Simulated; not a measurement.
# SnI4, a composed functional: a self-consistent calculation at fixed positions

Program: an electronic-structure code (development build), plane waves with its own PAW datasets. The cell matches entry 1010043 of the Crystallography Open Database, at 0.970 times its volume per atom.

## Input

Lengths are in Å, energies in eV and positions fractional. Keys for the starting density, mixing and convergence are left out.

```yaml
crystal:
  lattice:
    - [6.058762, 0.0, 0.0]
    - [0.0, 6.058762, 0.0]
    - [0.0, 0.0, 6.058762]
  atoms:
    - { symbol: Sn, position: [0.0, 0.0, 0.0] }
    - { symbol: I, position: [0.25, 0.25, 0.25] }
    - { symbol: I, position: [0.75, 0.75, 0.25] }
    - { symbol: I, position: [0.25, 0.75, 0.75] }
    - { symbol: I, position: [0.75, 0.25, 0.75] }
kpoints:
  mp_grid: { grid: [2, 2, 2], shift: [0, 0, 0] }
magnetization:
  spin_polarized: false
scf:
  occupations: { method: cold, width: 0.0578 }
hamiltonian:
  pseudopotentials: { kind: paw }
  xc: { exchange: pbesol, correlation: pbesol, exx: { coeff: 0.107 } }
basis:
  ecutwfc: 420
```

## Result

The hybrid ran on the mesh above. Its free energy and density were then corrected to a 3×3×3 mesh, by adding the change that a PBEsol run showed between the two meshes.

- Free energy: -35736.0632 eV per cell, -7147.2126 eV per atom (its zero depends on the PAW datasets)
- Valence electrons: 82
- k-points at the start of the run: 4
- Spin: not polarised

Electrons near each atom are the smooth valence density's integral over a sphere (radii in Å: Sn 1.40, I 1.40). The spheres may overlap, only waves up to 11 Å⁻¹ are summed, and the values aren't ionic charges.

| Atom | Electrons |
|---|---|
| Sn 1 | 12.33 |
| I 2 | 15.10 |
| I 3 | 15.10 |
| I 4 | 15.10 |
| I 5 | 15.10 |

Long-wave Fourier components of the smooth valence density, as its integral over the cell times exp(-iG·r), in electrons:

| h k l | d, Å | Re | Im |
|---|---|---|---|
| 0 0 1 | 6.059 | 11.9 | 0.00 |
| 0 1 0 | 6.059 | 11.9 | 0.00 |
| 1 0 0 | 6.059 | 11.9 | 0.00 |
| 0 1 1 | 4.284 | 9.99 | 0.00 |
| 0 1 -1 | 4.284 | 9.99 | 0.00 |
| 1 0 1 | 4.284 | 9.99 | 0.00 |
| 1 0 -1 | 4.284 | 9.99 | 0.00 |
| 1 1 0 | 4.284 | 9.99 | 0.00 |
| 1 -1 0 | 4.284 | 9.99 | 0.00 |
| 1 1 1 | 3.498 | 9.12 | 45.6 |
| 1 1 -1 | 3.498 | 9.12 | -45.6 |
| 1 -1 1 | 3.498 | 9.12 | -45.6 |
| 1 -1 -1 | 3.498 | 9.12 | 45.6 |
| 0 0 2 | 3.029 | -32.5 | 0.00 |

This state isn't known to be the ground state.
